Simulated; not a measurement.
# Pb2Tl4Zr2S8, a composed functional: a self-consistent calculation at fixed positions

Program: an electronic-structure code (development build), plane waves with its own PAW datasets. The cell is a slab in vacuum. It was generated, and needn't be a real material.

## Input

Lengths are in Å, energies in eV and positions fractional. Keys for the starting density, mixing and convergence are left out.

```yaml
crystal:
  lattice:
    - [6.653742, 0.0, 0.0]
    - [2.415447, -8.633233, 0.0]
    - [0.0, 0.0, 23.30058783]
  atoms:
    - { symbol: Pb, position: [0.833724, 0.82299, 0.4418287] }
    - { symbol: Pb, position: [0.28931, 0.950611, 0.37241129] }
    - { symbol: Tl, position: [0.834252, 0.326166, 0.4467059] }
    - { symbol: Tl, position: [0.883325, 0.068973, 0.60070558] }
    - { symbol: Tl, position: [0.244347, 0.468318, 0.36479766] }
    - { symbol: Tl, position: [0.397688, 0.188646, 0.5249855] }
    - { symbol: Zr, position: [0.927767, 0.548896, 0.60079958] }
    - { symbol: Zr, position: [0.382777, 0.716449, 0.51635063] }
    - { symbol: S, position: [0.170817, 0.702809, 0.61111374] }
    - { symbol: S, position: [0.663844, 0.451168, 0.55524259] }
    - { symbol: S, position: [0.114495, 0.537039, 0.50155324] }
    - { symbol: S, position: [0.661436, 0.82761, 0.55505885] }
    - { symbol: S, position: [0.565041, 0.115211, 0.38948448] }
    - { symbol: S, position: [0.169508, 0.300294, 0.63520234] }
    - { symbol: S, position: [0.524318, 0.628185, 0.41392688] }
    - { symbol: S, position: [0.138552, 0.976593, 0.48296399] }
kpoints:
  mp_grid: { grid: [3, 2, 1], shift: [0.0, 0.0, 0.0] }
magnetization:
  spin_polarized: false
scf:
  occupations: { method: methfessel_paxton, width: 0.0239 }
  lower_state_search: "off"
hamiltonian:
  pseudopotentials: { kind: paw }
  xc:
    exchange: { pbe: { weight: 1.0, kappa: 0.934, mu: 0.2646 } }
    correlation: lyp
efield:
  axis: 3
  dipole_correction: true
basis:
  ecutwfc: 420
```

## Result

- Free energy: -85721.7564 eV per cell, -5357.6098 eV per atom (its zero depends on the PAW datasets)
- Energy extrapolated to zero smearing: -85721.7564 eV per cell
- Valence electrons: 152
- k-points at the start of the run: 4
- Spin: not polarised

Electrons near each atom are the smooth valence density's integral over a sphere (radii in Å: Pb 1.40, Tl 1.40, Zr 1.40, S 1.32). The spheres may overlap, only waves up to 11 Å⁻¹ are summed, and the values aren't ionic charges.

| Atom | Electrons |
|---|---|
| Pb 1 | 11.85 |
| Pb 2 | 11.88 |
| Tl 3 | 11.17 |
| Tl 4 | 11.12 |
| Tl 5 | 11.12 |
| Tl 6 | 11.17 |
| Zr 7 | 10.03 |
| Zr 8 | 9.88 |
| S 9 | 5.37 |
| S 10 | 5.41 |
| S 11 | 5.33 |
| S 12 | 5.36 |
| S 13 | 5.18 |
| S 14 | 5.21 |
| S 15 | 5.29 |
| S 16 | 5.35 |

Long-wave Fourier components of the smooth valence density, as its integral over the cell times exp(-iG·r), in electrons:

| h k l | d, Å | Re | Im |
|---|---|---|---|
| 0 0 1 | 23.301 | -128 | -5.93 |
| 0 0 2 | 11.650 | 71.4 | 6.48 |
| 0 1 0 | 8.633 | -2.22 | 5.60 |
| 0 1 1 | 8.095 | 4.08 | -10.1 |
| 0 1 -1 | 8.095 | -1.09 | -2.11 |
| 0 0 3 | 7.767 | -12.1 | -1.04 |
| 0 1 2 | 6.936 | -3.55 | 12.8 |
| 0 1 -2 | 6.936 | 3.41 | 0.51 |
| 1 0 0 | 6.408 | 6.75 | -9.18 |
| 1 0 1 | 6.178 | -14.1 | 16.2 |
| 1 0 -1 | 6.178 | 5.41 | -8.88 |
| 1 1 0 | 5.973 | -4.10 | 1.52 |
| 0 0 4 | 5.825 | -22.8 | -5.83 |
| 1 1 1 | 5.786 | 1.23 | -0.90 |

This state isn't known to be the ground state.
